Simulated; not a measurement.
# FeAlF5, a composed functional: a self-consistent calculation at fixed positions

Program: an electronic-structure code (development build), plane waves with its own PAW datasets. The cell is a known structure type with other elements put in, then strained and with its atoms displaced. It was generated, and needn't be a real material.

## Input

Lengths are in Å, energies in eV and positions fractional. Keys for the starting density, mixing and convergence are left out.

```yaml
crystal:
  lattice:
    - [-0.047386, 0.030451, 3.542449]
    - [3.556362, -3.049124, 1.695198]
    - [3.600408, 3.045124, -1.794154]
  atoms:
    - { symbol: Fe, position: [0.003989, 0.002325, 0.014042] }
    - { symbol: Al, position: [0.00748, 0.503206, 0.488961] }
    - { symbol: F, position: [0.996967, 0.733425, 0.761062] }
    - { symbol: F, position: [0.988147, 0.234823, 0.245676] }
    - { symbol: F, position: [0.499194, 0.499108, 0.506666] }
    - { symbol: F, position: [0.708027, 0.799138, 0.210538] }
    - { symbol: F, position: [0.274743, 0.217258, 0.786462] }
kpoints:
  mp_grid: { grid: [6, 4, 4], shift: [0.5, 0.5, 0.0] }
magnetization:
  spin_polarized: false
scf:
  occupations: { method: fermi_dirac }
  lower_state_search: "off"
hamiltonian:
  pseudopotentials: { kind: paw }
  xc: { exchange: pbe, correlation: lyp }
basis:
  ecutwfc: 420
```

## Result

- Free energy: -9070.0380 eV per cell, -1295.7197 eV per atom (its zero depends on the PAW datasets)
- Energy extrapolated to zero smearing: -9069.9377 eV per cell
- Valence electrons: 54
- k-points at the start of the run: 48
- Spin: not polarised

Electrons near each atom are the smooth valence density's integral over a sphere (radii in Å: Fe 1.40, Al 1.40, F 0.96). The spheres may overlap, only waves up to 11 Å⁻¹ are summed, and the values aren't ionic charges.

| Atom | Electrons |
|---|---|
| Fe 1 | 16.39 |
| Al 2 | 4.99 |
| F 3 | 6.81 |
| F 4 | 6.89 |
| F 5 | 6.85 |
| F 6 | 6.77 |
| F 7 | 6.76 |

Long-wave Fourier components of the smooth valence density, as its integral over the cell times exp(-iG·r), in electrons:

| h k l | d, Å | Re | Im |
|---|---|---|---|
| 0 1 0 | 4.654 | 9.03 | -0.35 |
| 0 0 1 | 4.651 | 9.43 | -0.91 |
| 0 1 1 | 3.577 | 18.8 | -2.87 |
| 1 0 -1 | 3.208 | 5.84 | 0.57 |
| 1 1 0 | 3.140 | 5.84 | -0.32 |
| 1 0 0 | 3.089 | 15.2 | 0.02 |
| 0 1 -1 | 3.062 | 18.6 | 3.00 |
| 1 1 -1 | 3.043 | 14.1 | 2.07 |
| 1 -1 -1 | 2.366 | -6.34 | 0.65 |
| 1 0 -2 | 2.345 | -6.67 | 0.14 |
| 0 2 0 | 2.327 | -2.77 | -1.25 |
| 0 0 2 | 2.325 | -3.27 | -1.85 |
| 1 1 1 | 2.311 | -5.85 | -2.31 |
| 1 2 0 | 2.292 | -6.57 | -2.73 |

This state isn't known to be the ground state.
